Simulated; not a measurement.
# Cl8BaSrCu4, PBE: a self-consistent calculation at fixed positions

Program: an electronic-structure code (development build), plane waves with its own PAW datasets. The cell is a known structure type with other elements put in, at an estimated volume. It was generated, and needn't be a real material.

## Input

Lengths are in Å, energies in eV and positions fractional. Keys for the starting density, mixing and convergence are left out.

```yaml
crystal:
  lattice:
    - [6.6640571, 0.0, 0.0]
    - [-3.33202855, 5.77124755, 0.0]
    - [0.0, 0.0, 9.89700537]
  atoms:
    - { symbol: Cl, position: [0.6667, 0.3333, 0.5], spin: 0.0 }
    - { symbol: Ba, position: [0.0, 0.0, 0.0], spin: 0.0 }
    - { symbol: Cl, position: [0.3333, 0.6667, 0.0], spin: 0.0 }
    - { symbol: Sr, position: [0.0, 0.0, 0.5], spin: 0.0 }
    - { symbol: Cu, position: [0.6667, 0.3333, 0.255], spin: 1.0 }
    - { symbol: Cu, position: [0.6666, 0.3333, 0.745], spin: 1.0 }
    - { symbol: Cl, position: [0.515, 0.485, 0.26], spin: 0.0 }
    - { symbol: Cl, position: [0.97, 0.485, 0.74], spin: 0.0 }
    - { symbol: Cl, position: [0.515, 0.03, 0.26], spin: 0.0 }
    - { symbol: Cl, position: [0.515, 0.485, 0.74], spin: 0.0 }
    - { symbol: Cl, position: [0.97, 0.485, 0.26], spin: 0.0 }
    - { symbol: Cl, position: [0.515, 0.03, 0.74], spin: 0.0 }
    - { symbol: Cu, position: [0.3333, 0.6667, 0.245], spin: 1.0 }
    - { symbol: Cu, position: [0.3334, 0.6667, 0.755], spin: 1.0 }
kpoints:
  mp_grid: { grid: [3, 3, 2], shift: [0.0, 0.0, 0.0] }
magnetization:
  spin_polarized: true
scf:
  occupations: { method: fermi_dirac }
hamiltonian:
  pseudopotentials: { kind: paw }
  xc: pbe
basis:
  ecutwfc: 420
```

## Result

- Free energy: -44626.2599 eV per cell, -3187.5900 eV per atom (its zero depends on the PAW datasets)
- Energy extrapolated to zero smearing: -44626.1917 eV per cell
- Valence electrons: 152
- k-points at the start of the run: 10
- Spin: collinear
- Total spin moment of the cell: about 0.3 μB

Electrons near each atom are the smooth valence density's integral over a sphere (radii in Å: Cl 1.28, Ba 1.40, Sr 1.40, Cu 1.40). The spheres may overlap, only waves up to 11 Å⁻¹ are summed, and the values aren't ionic charges. The spin moments are the program's own, from other spheres that don't overlap.

| Atom | Electrons | Spin moment, μB |
|---|---|---|
| Cl 1 | 6.34 | 0.00 |
| Ba 2 | 7.19 | 0.05 |
| Cl 3 | 6.26 | 0.00 |
| Sr 4 | 7.79 | 0.06 |
| Cu 5 | 21.52 | 0.00 |
| Cu 6 | 21.52 | 0.00 |
| Cl 7 | 7.10 | 0.00 |
| Cl 8 | 7.10 | 0.00 |
| Cl 9 | 7.10 | 0.00 |
| Cl 10 | 7.10 | 0.00 |
| Cl 11 | 7.10 | 0.00 |
| Cl 12 | 7.10 | 0.00 |
| Cu 13 | 19.16 | 0.00 |
| Cu 14 | 19.16 | 0.00 |

Long-wave Fourier components of the smooth valence density, as its integral over the cell times exp(-iG·r), in electrons:

| h k l | d, Å | Re | Im |
|---|---|---|---|
| 0 0 1 | 9.897 | -2.77 | 0.00 |
| 0 1 0 | 5.771 | -38.7 | -4.30 |
| 1 0 0 | 5.771 | -38.7 | 4.30 |
| 1 -1 0 | 5.771 | -38.7 | -4.30 |
| 0 1 1 | 4.986 | 0.01 | 11.8 |
| 0 1 -1 | 4.986 | 0.01 | 11.8 |
| 1 0 1 | 4.986 | 0.01 | -11.9 |
| 1 0 -1 | 4.986 | 0.01 | -11.8 |
| 1 -1 1 | 4.986 | 0.01 | 11.9 |
| 1 -1 -1 | 4.986 | 0.01 | 11.8 |
| 0 0 2 | 4.949 | -76.6 | 0.00 |
| 0 1 2 | 3.757 | 46.3 | 3.28 |
| 0 1 -2 | 3.757 | 46.3 | 3.28 |
| 1 0 2 | 3.757 | 46.3 | -3.28 |

This state isn't known to be the ground state.
